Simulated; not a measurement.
# Ge4Ce2, PBE +U: a self-consistent calculation at fixed positions

Program: an electronic-structure code (development build), plane waves with its own PAW datasets. The cell is strained, with displaced atoms. It was generated, and needn't be a real material.

## Input

Lengths are in Å, energies in eV and positions fractional. Keys for the starting density, mixing and convergence are left out.

```yaml
crystal:
  lattice:
    - [-0.002469, 4.218209, 0.017839]
    - [4.185862, -0.002469, 0.009137]
    - [2.076308, 2.077824, -7.1446]
  atoms:
    - { symbol: Ge, position: [0.405257, 0.42882, 0.170487] }
    - { symbol: Ge, position: [0.157161, 0.664463, 0.670427] }
    - { symbol: Ge, position: [0.320341, 0.842457, 0.329377] }
    - { symbol: Ge, position: [0.59586, 0.591198, 0.831148] }
    - { symbol: Ce, position: [0.988734, 0.998183, 0.999301], spin: 1.0 }
    - { symbol: Ce, position: [0.773468, 0.25414, 0.504147], spin: 1.0 }
kpoints:
  mp_grid: { grid: [5, 5, 3], shift: [0.0, 0.5, 0.0] }
magnetization:
  spin_polarized: true
scf:
  occupations: { method: fermi_dirac, width: 0.0157 }
hamiltonian:
  pseudopotentials: { kind: paw }
  xc: pbe
  hubbard:
    projectors: all-electron-ortho-atomic
    sites: [{ species: Ce, l: f, u_eff: 4.27 }]
basis:
  ecutwfc: 420
```

## Result

- Free energy: -30332.6996 eV per cell, -5055.4499 eV per atom (its zero depends on the PAW datasets)
- Energy extrapolated to zero smearing: -30332.6985 eV per cell
- Valence electrons: 80
- k-points at the start of the run: 38
- Spin: collinear
- Total spin moment of the cell: about 2.1 μB

Electrons near each atom are the smooth valence density's integral over a sphere (radii in Å: Ge 1.40, Ce 1.40). The spheres may overlap, only waves up to 11 Å⁻¹ are summed, and the values aren't ionic charges. The spin moments are the program's own, from other spheres that don't overlap.

| Atom | Electrons | Spin moment, μB |
|---|---|---|
| Ge 1 | 13.33 | 0.00 |
| Ge 2 | 13.33 | 0.00 |
| Ge 3 | 13.33 | 0.00 |
| Ge 4 | 13.32 | 0.00 |
| Ce 5 | 9.42 | 0.99 |
| Ce 6 | 9.41 | 0.99 |

Long-wave Fourier components of the smooth valence density, as the integral over the cell of the density times exp(-iG·r), in electrons:

| h k l | d, Å | Re | Im |
|---|---|---|---|
| 0 0 1 | 7.158 | 0.12 | 0.22 |
| 1 0 0 | 4.055 | -9.24 | -12.1 |
| 1 0 1 | 4.037 | -15.7 | 12.9 |
| 0 1 0 | 4.022 | -12.4 | 13.4 |
| 0 1 1 | 4.013 | -12.2 | -11.3 |
| 0 0 2 | 3.579 | -11.0 | -0.16 |
| 1 0 -1 | 3.174 | 6.23 | -4.84 |
| 0 1 -1 | 3.154 | 5.04 | 6.13 |
| 1 0 2 | 3.147 | 5.01 | 6.37 |
| 0 1 2 | 3.140 | 5.49 | -5.07 |
| 1 -1 0 | 2.973 | 0.02 | 0.17 |
| 1 1 1 | 2.969 | 0.03 | -1.06 |
| 1 1 0 | 2.752 | 24.6 | -0.46 |
| 1 -1 -1 | 2.748 | 24.6 | 1.20 |

This state isn't known to be the ground state. An open f shell has many self-consistent states, and a run often ends in a higher one.
